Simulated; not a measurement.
# NiF3, r2SCAN: a self-consistent calculation at fixed positions

Program: an electronic-structure code (development build), plane waves with its own PAW datasets. The cell is a known structure type with other elements put in, at an estimated volume. It was generated, and needn't be a real material.

## Input

Lengths are in Å, energies in eV and positions fractional. Keys for the starting density, mixing and convergence are left out.

```yaml
crystal:
  lattice:
    - [3.8079608, 0.0, 0.0]
    - [0.0, 3.8079608, 0.0]
    - [0.0, 0.0, 3.8079608]
  atoms:
    - { symbol: Ni, position: [0.0, 0.0, 0.0], spin: 3.0 }
    - { symbol: F, position: [0.5, 0.0, 0.0] }
    - { symbol: F, position: [0.0, 0.5, 0.0] }
    - { symbol: F, position: [0.0, 0.0, 0.5] }
kpoints:
  mp_grid: { grid: [5, 5, 5], shift: [0.0, 0.0, 0.0] }
magnetization:
  spin_polarized: true
scf:
  occupations: { method: fermi_dirac }
hamiltonian:
  pseudopotentials: { kind: paw }
  xc: r2scan
basis:
  ecutwfc: 500
```

## Result

- Free energy: -8273.1672 eV per cell, -2068.2918 eV per atom (its zero depends on the PAW datasets)
- Energy extrapolated to zero smearing: -8273.1289 eV per cell
- Valence electrons: 39
- k-points at the start of the run: 10
- Spin: collinear
- Total spin moment of the cell: about 1.4 μB

Electrons near each atom are the smooth valence density's integral over a sphere (radii in Å: Ni 1.38, F 0.96). The spheres may overlap, only waves up to 11 Å⁻¹ are summed, and the values aren't ionic charges. The spin moments are the program's own, from other spheres that don't overlap.

| Atom | Electrons | Spin moment, μB |
|---|---|---|
| Ni 1 | 18.07 | 1.30 |
| F 2 | 6.71 | 0.00 |
| F 3 | 6.71 | 0.00 |
| F 4 | 6.71 | 0.00 |

Long-wave Fourier components of the smooth valence density, as the integral over the cell of the density times exp(-iG·r), in electrons:

| h k l | d, Å | Re | Im |
|---|---|---|---|
| 0 0 1 | 3.808 | 20.5 | 0.00 |
| 0 1 0 | 3.808 | 20.5 | 0.00 |
| 1 0 0 | 3.808 | 20.5 | 0.00 |
| 0 1 1 | 2.693 | 7.41 | 0.00 |
| 0 1 -1 | 2.693 | 7.41 | 0.00 |
| 1 0 1 | 2.693 | 7.41 | 0.00 |
| 1 0 -1 | 2.693 | 7.41 | 0.00 |
| 1 1 0 | 2.693 | 7.41 | 0.00 |
| 1 -1 0 | 2.693 | 7.41 | 0.00 |
| 1 1 1 | 2.199 | -1.94 | 0.00 |
| 1 1 -1 | 2.199 | -1.94 | 0.00 |
| 1 -1 1 | 2.199 | -1.94 | 0.00 |
| 1 -1 -1 | 2.199 | -1.94 | 0.00 |
| 0 0 2 | 1.904 | 21.3 | 0.00 |

This state isn't known to be the ground state.
